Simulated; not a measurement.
# Si2N2, PBE: a self-consistent calculation at fixed positions

Program: an electronic-structure code (development build), plane waves with its own PAW datasets. The cell is a known structure type with other elements put in, at an estimated volume. It was generated, and needn't be a real material.

## Input

Lengths are in Å, energies in eV and positions fractional. Keys for the starting density, mixing and convergence are left out.

```yaml
crystal:
  lattice:
    - [3.16322, 0.0, 0.0]
    - [-1.58161, 2.739432, 0.0]
    - [0.0, 0.0, 5.061355]
  atoms:
    - { symbol: Si, position: [0.3333, 0.6667, 0.0] }
    - { symbol: Si, position: [0.6666, 0.3333, 0.5] }
    - { symbol: "N", position: [0.3333, 0.6667, 0.38] }
    - { symbol: "N", position: [0.6666, 0.3333, 0.88] }
kpoints:
  mp_grid: { grid: [7, 7, 4], shift: [0.0, 0.0, 0.0] }
magnetization:
  spin_polarized: false
scf:
  occupations: { method: fermi_dirac }
  lower_state_search: "off"
hamiltonian:
  pseudopotentials: { kind: paw }
  xc: pbe
basis:
  ecutwfc: 420
```

## Result

- Free energy: -2038.7413 eV per cell, -509.6853 eV per atom (its zero depends on the PAW datasets)
- Energy extrapolated to zero smearing: -2038.7022 eV per cell
- Valence electrons: 18
- k-points at the start of the run: 48
- Spin: not polarised

Electrons near each atom are the smooth valence density's integral over a sphere (radii in Å: Si 1.40, N 1.02). The spheres may overlap, only waves up to 11 Å⁻¹ are summed, and the values aren't ionic charges.

| Atom | Electrons |
|---|---|
| Si 1 | 4.17 |
| Si 2 | 4.17 |
| N 3 | 5.04 |
| N 4 | 5.04 |

Long-wave Fourier components of the smooth valence density, as its integral over the cell times exp(-iG·r), in electrons:

| h k l | d, Å | Re | Im |
|---|---|---|---|
| 0 1 0 | 2.739 | -3.83 | 0.00 |
| 1 0 0 | 2.739 | -3.83 | 0.00 |
| 1 -1 0 | 2.739 | -3.83 | 0.00 |
| 0 0 2 | 2.531 | 1.42 | 5.76 |
| 0 1 1 | 2.409 | 3.26 | -2.76 |
| 0 1 -1 | 2.409 | -3.26 | -2.76 |
| 1 0 1 | 2.409 | -3.26 | 2.76 |
| 1 0 -1 | 2.409 | 3.26 | 2.76 |
| 1 -1 1 | 2.409 | 3.26 | -2.76 |
| 1 -1 -1 | 2.409 | -3.26 | -2.76 |
| 0 1 2 | 1.859 | -0.09 | -1.83 |
| 0 1 -2 | 1.859 | -0.09 | 1.83 |
| 1 0 2 | 1.859 | -0.09 | -1.83 |
| 1 0 -2 | 1.859 | -0.09 | 1.83 |

This state isn't known to be the ground state.
